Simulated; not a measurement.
# Se2O4In2, PBE: a self-consistent calculation at fixed positions

Program: an electronic-structure code (development build), plane waves with its own PAW datasets. The cell is disordered. It was generated, and needn't be a real material.

## Input

Lengths are in Å, energies in eV and positions fractional. Keys for the starting density, mixing and convergence are left out.

```yaml
crystal:
  lattice:
    - [5.737363, -0.224911, -0.02396]
    - [0.195498, 4.705288, -0.05524]
    - [-0.682882, -1.247717, 5.221685]
  atoms:
    - { symbol: Se, position: [0.660186, 0.435012, 0.460308] }
    - { symbol: Se, position: [0.526166, 0.890407, 0.099322] }
    - { symbol: O, position: [0.951929, 0.987757, 0.223728] }
    - { symbol: O, position: [0.715617, 0.329424, 0.00188] }
    - { symbol: O, position: [0.862702, 0.669649, 0.886974] }
    - { symbol: O, position: [0.360148, 0.464706, 0.758429] }
    - { symbol: In, position: [0.175714, 0.454924, 0.180526] }
    - { symbol: In, position: [0.14627, 0.951224, 0.678454] }
kpoints:
  mp_grid: { grid: [3, 4, 4], shift: [0.5, 0.0, 0.5] }
magnetization:
  spin_polarized: false
scf:
  occupations: { method: fermi_dirac }
  lower_state_search: "off"
hamiltonian:
  pseudopotentials: { kind: paw }
  xc: pbe
basis:
  ecutwfc: 420
```

## Result

- Free energy: -24390.6388 eV per cell, -3048.8298 eV per atom (its zero depends on the PAW datasets)
- Energy extrapolated to zero smearing: -24390.5522 eV per cell
- Valence electrons: 82
- k-points at the start of the run: 24
- Spin: not polarised

Electrons near each atom are the smooth valence density's integral over a sphere (radii in Å: Se 1.40, O 0.95, In 1.40). The spheres may overlap, only waves up to 11 Å⁻¹ are summed, and the values aren't ionic charges.

| Atom | Electrons |
|---|---|
| Se 1 | 14.53 |
| Se 2 | 14.53 |
| O 3 | 5.32 |
| O 4 | 5.28 |
| O 5 | 5.31 |
| O 6 | 5.36 |
| In 7 | 11.17 |
| In 8 | 11.16 |

Long-wave Fourier components of the smooth valence density, as its integral over the cell times exp(-iG·r), in electrons:

| h k l | d, Å | Re | Im |
|---|---|---|---|
| 1 0 0 | 5.697 | -5.85 | 2.97 |
| 0 0 1 | 5.204 | 8.45 | -7.89 |
| 0 1 0 | 4.562 | -6.95 | 2.51 |
| 1 0 -1 | 4.105 | -8.15 | -5.39 |
| 0 1 -1 | 3.951 | 10.5 | 6.29 |
| 1 0 1 | 3.624 | 3.62 | 3.08 |
| 1 -1 0 | 3.612 | 1.99 | -6.07 |
| 1 1 0 | 3.512 | 7.32 | -5.38 |
| 1 1 -1 | 3.358 | -22.2 | -3.20 |
| 1 -1 1 | 3.146 | 5.99 | 25.5 |
| 0 1 1 | 3.073 | 4.80 | 7.55 |
| 2 0 0 | 2.849 | -2.53 | -16.4 |
| 1 -1 -1 | 2.816 | -25.1 | 9.44 |
| 2 0 -1 | 2.641 | 14.6 | 15.3 |

This state isn't known to be the ground state.
